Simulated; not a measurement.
# Y4Ho2, PBEsol: a self-consistent calculation at fixed positions

Program: an electronic-structure code (development build), plane waves with its own PAW datasets. The cell is a known structure type with other elements put in, then strained and with its atoms displaced. It was generated, and needn't be a real material.

## Input

Lengths are in Å, energies in eV and positions fractional. Keys for the starting density, mixing and convergence are left out.

```yaml
crystal:
  lattice:
    - [0.029383, 4.342264, 4.364842]
    - [4.409031, -0.002269, 4.396494]
    - [4.441007, 4.405893, -0.034245]
  atoms:
    - { symbol: "Y", position: [0.616535, 0.615213, 0.637302] }
    - { symbol: "Y", position: [0.115392, 0.618417, 0.632827] }
    - { symbol: "Y", position: [0.616068, 0.627012, 0.108637] }
    - { symbol: "Y", position: [0.632996, 0.116177, 0.598375] }
    - { symbol: Ho, position: [0.996609, 0.017415, 0.988468] }
    - { symbol: Ho, position: [0.257915, 0.236905, 0.247096] }
kpoints:
  mp_grid: { grid: [4, 4, 4], shift: [0.0, 0.0, 0.0] }
magnetization:
  spin_polarized: false
scf:
  occupations: { method: tetrahedron }
  lower_state_search: "off"
hamiltonian:
  pseudopotentials: { kind: paw }
  xc: pbesol
basis:
  ecutwfc: 420
```

## Result

- Free energy: -37589.0454 eV per cell, -6264.8409 eV per atom (its zero depends on the PAW datasets)
- Valence electrons: 86
- k-points at the start of the run: 36
- Spin: not polarised

Electrons near each atom are the smooth valence density's integral over a sphere (radii in Å: Y 1.40, Ho 1.40). The spheres may overlap, only waves up to 11 Å⁻¹ are summed, and the values aren't ionic charges.

| Atom | Electrons |
|---|---|
| Y 1 | 9.15 |
| Y 2 | 9.16 |
| Y 3 | 9.14 |
| Y 4 | 9.15 |
| Ho 5 | 18.93 |
| Ho 6 | 18.93 |

Long-wave Fourier components of the smooth valence density, as its integral over the cell times exp(-iG·r), in electrons:

| h k l | d, Å | Re | Im |
|---|---|---|---|
| 0 0 1 | 5.124 | 6.67 | -4.35 |
| 0 1 0 | 5.075 | 7.10 | -8.02 |
| 1 1 1 | 5.071 | 7.17 | 3.84 |
| 1 0 0 | 5.026 | 5.11 | -5.56 |
| 0 1 1 | 4.410 | -2.47 | -2.52 |
| 1 1 0 | 4.397 | 0.32 | -1.99 |
| 1 0 1 | 4.375 | -0.66 | 2.04 |
| 1 1 2 | 3.128 | 27.8 | 2.48 |
| 0 1 -1 | 3.125 | 27.7 | 0.83 |
| 1 0 -1 | 3.115 | 27.8 | -2.45 |
| 1 2 1 | 3.113 | 27.8 | -0.40 |
| 1 -1 0 | 3.084 | 27.6 | 0.76 |
| 2 1 1 | 3.078 | 27.7 | 0.75 |
| 0 1 2 | 2.671 | 18.6 | 18.3 |

This state isn't known to be the ground state.
